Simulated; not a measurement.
# TbO2, PBE +U: a self-consistent calculation at fixed positions

Program: an electronic-structure code (development build), plane waves with its own PAW datasets. The cell is a known structure type with other elements put in, at an estimated volume. It was generated, and needn't be a real material.

## Input

Lengths are in Å, energies in eV and positions fractional. Keys for the starting density, mixing and convergence are left out.

```yaml
crystal:
  lattice:
    - [0.0, 2.56793207, 2.56793207]
    - [2.56793207, 0.0, 2.56793207]
    - [2.56793207, 2.56793207, 0.0]
  atoms:
    - { symbol: Tb, position: [0.0, 0.0, 0.0], spin: 7.0 }
    - { symbol: O, position: [0.25, 0.25, 0.25] }
    - { symbol: O, position: [0.75, 0.75, 0.75] }
kpoints:
  mp_grid: { grid: [6, 6, 6], shift: [0.0, 0.0, 0.0] }
magnetization:
  spin_polarized: true
scf:
  occupations: { method: fermi_dirac, width: 0.0474 }
hamiltonian:
  pseudopotentials: { kind: paw }
  xc: pbe
  hubbard:
    projectors: all-electron-ortho-atomic
    sites: [{ species: Tb, l: f, u_eff: 4.04 }]
basis:
  ecutwfc: 420
```

## Result

- Free energy: -11081.2481 eV per cell, -3693.7494 eV per atom (its zero depends on the PAW datasets)
- Energy extrapolated to zero smearing: -11081.2479 eV per cell
- Valence electrons: 31
- k-points at the start of the run: 16
- Spin: collinear
- Total spin moment of the cell: about 7.0 μB

Electrons near each atom are the smooth valence density's integral over a sphere (radii in Å: Tb 1.40, O 0.95). The spheres may overlap, only waves up to 11 Å⁻¹ are summed, and the values aren't ionic charges. The spin moments are the program's own, from other spheres that don't overlap.

| Atom | Electrons | Spin moment, μB |
|---|---|---|
| Tb 1 | 17.03 | 6.42 |
| O 2 | 5.78 | 0.23 |
| O 3 | 5.78 | 0.23 |

Eigenvalues of the Hubbard occupation matrices (spin up; spin down):

- Tb 1 4f: 1.00 1.00 1.00 1.00 1.00 1.00 1.00; 0.03 0.03 0.03 0.08 0.08 0.08 0.28

Long-wave Fourier components of the smooth valence density, as its integral over the cell times exp(-iG·r), in electrons:

| h k l | d, Å | Re | Im |
|---|---|---|---|
| 0 1 0 | 2.965 | 11.3 | 0.00 |
| 1 0 0 | 2.965 | 11.3 | 0.00 |
| 1 1 1 | 2.965 | 11.3 | 0.00 |
| 0 0 1 | 2.965 | 11.3 | 0.00 |
| 0 1 1 | 2.568 | 1.81 | 0.00 |
| 1 0 1 | 2.568 | 1.81 | 0.00 |
| 1 1 0 | 2.568 | 1.81 | 0.00 |
| 1 -1 0 | 1.816 | 11.7 | 0.00 |
| 1 2 1 | 1.816 | 11.7 | 0.00 |
| 2 1 1 | 1.816 | 11.7 | 0.00 |
| 0 1 -1 | 1.816 | 11.7 | 0.00 |
| 1 0 -1 | 1.816 | 11.7 | 0.00 |
| 1 1 2 | 1.816 | 11.7 | 0.00 |
| 0 2 1 | 1.548 | 4.77 | 0.00 |

This state isn't known to be the ground state. An open f shell has many self-consistent states, and a run often ends in a higher one.
